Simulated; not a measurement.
# Tl2Rb2, r2SCAN: a self-consistent calculation at fixed positions

Program: an electronic-structure code (development build), plane waves with its own PAW datasets. The cell is a known structure type with other elements put in, then strained and with its atoms displaced. It was generated, and needn't be a real material.

## Input

Lengths are in Å, energies in eV and positions fractional. Keys for the starting density, mixing and convergence are left out.

```yaml
crystal:
  lattice:
    - [4.613499, -0.000148, -0.003026]
    - [2.306959, -6.516343, -0.012043]
    - [0.00347, -0.008542, -5.278119]
  atoms:
    - { symbol: Tl, position: [0.50186, 0.198683, 0.680995] }
    - { symbol: Tl, position: [0.492329, 0.873414, 0.227149] }
    - { symbol: Rb, position: [0.022148, 0.78518, 0.788205] }
    - { symbol: Rb, position: [0.951241, 0.231858, 0.288095] }
kpoints:
  mp_grid: { grid: [4, 3, 4], shift: [0.5, 0.5, 0.0] }
magnetization:
  spin_polarized: false
scf:
  occupations: { method: fermi_dirac, width: 0.012 }
  lower_state_search: "off"
hamiltonian:
  pseudopotentials: { kind: paw }
  xc: r2scan
basis:
  ecutwfc: 500
```

## Result

- Free energy: -29471.5610 eV per cell, -7367.8902 eV per atom (its zero depends on the PAW datasets)
- Energy extrapolated to zero smearing: -29471.5599 eV per cell
- Valence electrons: 44
- k-points at the start of the run: 24
- Spin: not polarised

Electrons near each atom are the smooth valence density's integral over a sphere (radii in Å: Tl 1.40, Rb 1.40). The spheres may overlap, only waves up to 11 Å⁻¹ are summed, and the values aren't ionic charges.

| Atom | Electrons |
|---|---|
| Tl 1 | 11.32 |
| Tl 2 | 11.32 |
| Rb 3 | 7.51 |
| Rb 4 | 7.56 |

Long-wave Fourier components of the smooth valence density, as its integral over the cell times exp(-iG·r), in electrons:

| h k l | d, Å | Re | Im |
|---|---|---|---|
| 0 1 0 | 6.516 | 13.9 | -2.76 |
| 0 0 1 | 5.278 | -2.87 | -0.83 |
| 1 1 0 | 4.349 | -4.53 | 2.07 |
| 1 0 0 | 4.349 | -7.54 | 0.59 |
| 0 1 1 | 4.108 | 3.22 | 4.04 |
| 0 1 -1 | 4.095 | -3.55 | 10.3 |
| 1 1 1 | 3.360 | -20.6 | 0.77 |
| 1 0 1 | 3.357 | 3.73 | 0.18 |
| 1 0 -1 | 3.356 | 0.67 | -1.44 |
| 1 1 -1 | 3.353 | 21.0 | -4.55 |
| 0 2 0 | 3.258 | -14.8 | 3.96 |
| 1 2 0 | 3.163 | -1.31 | -2.73 |
| 1 -1 0 | 3.163 | -8.40 | -2.01 |
| 0 2 1 | 2.776 | 9.35 | -1.06 |

This state isn't known to be the ground state.
